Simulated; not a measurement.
# N6Tl2Ag2, r2SCAN: a self-consistent calculation at fixed positions

Program: an electronic-structure code (development build), plane waves with its own PAW datasets. The cell is a known structure type with other elements put in, then strained and with its atoms displaced. It was generated, and needn't be a real material.

## Input

Lengths are in Å, energies in eV and positions fractional. Keys for the starting density, mixing and convergence are left out.

```yaml
crystal:
  lattice:
    - [5.532914, -0.038081, -0.092465]
    - [-2.799436, 4.990027, 0.128309]
    - [-0.06608, -3.223722, 5.450498]
  atoms:
    - { symbol: "N", position: [0.542547, 0.476797, 0.788194] }
    - { symbol: "N", position: [0.305384, 0.825062, 0.764308] }
    - { symbol: "N", position: [0.935367, 0.24521, 0.763183] }
    - { symbol: "N", position: [0.457684, 0.516259, 0.217198] }
    - { symbol: "N", position: [0.704645, 0.157067, 0.237083] }
    - { symbol: "N", position: [0.05802, 0.768013, 0.234585] }
    - { symbol: Tl, position: [0.331737, 0.679888, 0.024055] }
    - { symbol: Tl, position: [0.668513, 0.328295, 0.980199] }
    - { symbol: Ag, position: [0.135858, 0.259738, 0.390165] }
    - { symbol: Ag, position: [0.861371, 0.735874, 0.60265] }
kpoints:
  mp_grid: { grid: [4, 4, 3], shift: [0.5, 0.5, 0.5] }
magnetization:
  spin_polarized: false
scf:
  occupations: { method: fermi_dirac }
  lower_state_search: "off"
hamiltonian:
  pseudopotentials: { kind: paw }
  xc: r2scan
basis:
  ecutwfc: 500
```

## Result

- Free energy: -40410.6292 eV per cell, -4041.0629 eV per atom (its zero depends on the PAW datasets)
- Energy extrapolated to zero smearing: -40410.4890 eV per cell
- Valence electrons: 94
- k-points at the start of the run: 24
- Spin: not polarised

Electrons near each atom are the smooth valence density's integral over a sphere (radii in Å: N 1.02, Tl 1.40, Ag 1.40). The spheres may overlap, only waves up to 11 Å⁻¹ are summed, and the values aren't ionic charges.

| Atom | Electrons |
|---|---|
| N 1 | 4.59 |
| N 2 | 4.50 |
| N 3 | 4.54 |
| N 4 | 4.58 |
| N 5 | 4.50 |
| N 6 | 4.56 |
| Tl 7 | 11.76 |
| Tl 8 | 11.78 |
| Ag 9 | 17.82 |
| Ag 10 | 17.76 |

Long-wave Fourier components of the smooth valence density, as its integral over the cell times exp(-iG·r), in electrons:

| h k l | d, Å | Re | Im |
|---|---|---|---|
| 0 0 1 | 5.501 | -1.92 | -0.88 |
| 1 -1 0 | 4.718 | 8.56 | -0.01 |
| 0 1 -1 | 4.715 | 6.76 | 0.70 |
| 1 0 0 | 4.599 | 8.07 | 0.45 |
| 0 1 0 | 4.319 | -13.9 | 0.23 |
| 1 0 -1 | 4.176 | -11.6 | 0.19 |
| 1 -1 1 | 4.108 | -13.5 | -0.95 |
| 1 -1 -1 | 3.216 | -32.5 | 0.89 |
| 0 1 -2 | 3.124 | -33.3 | 1.05 |
| 1 0 1 | 3.112 | -32.7 | -0.91 |
| 1 -2 1 | 2.858 | 28.9 | 1.69 |
| 1 1 -1 | 2.826 | 27.6 | -0.10 |
| 0 1 1 | 2.791 | -16.8 | -0.82 |
| 2 -1 0 | 2.765 | 27.8 | 0.08 |

This state isn't known to be the ground state.
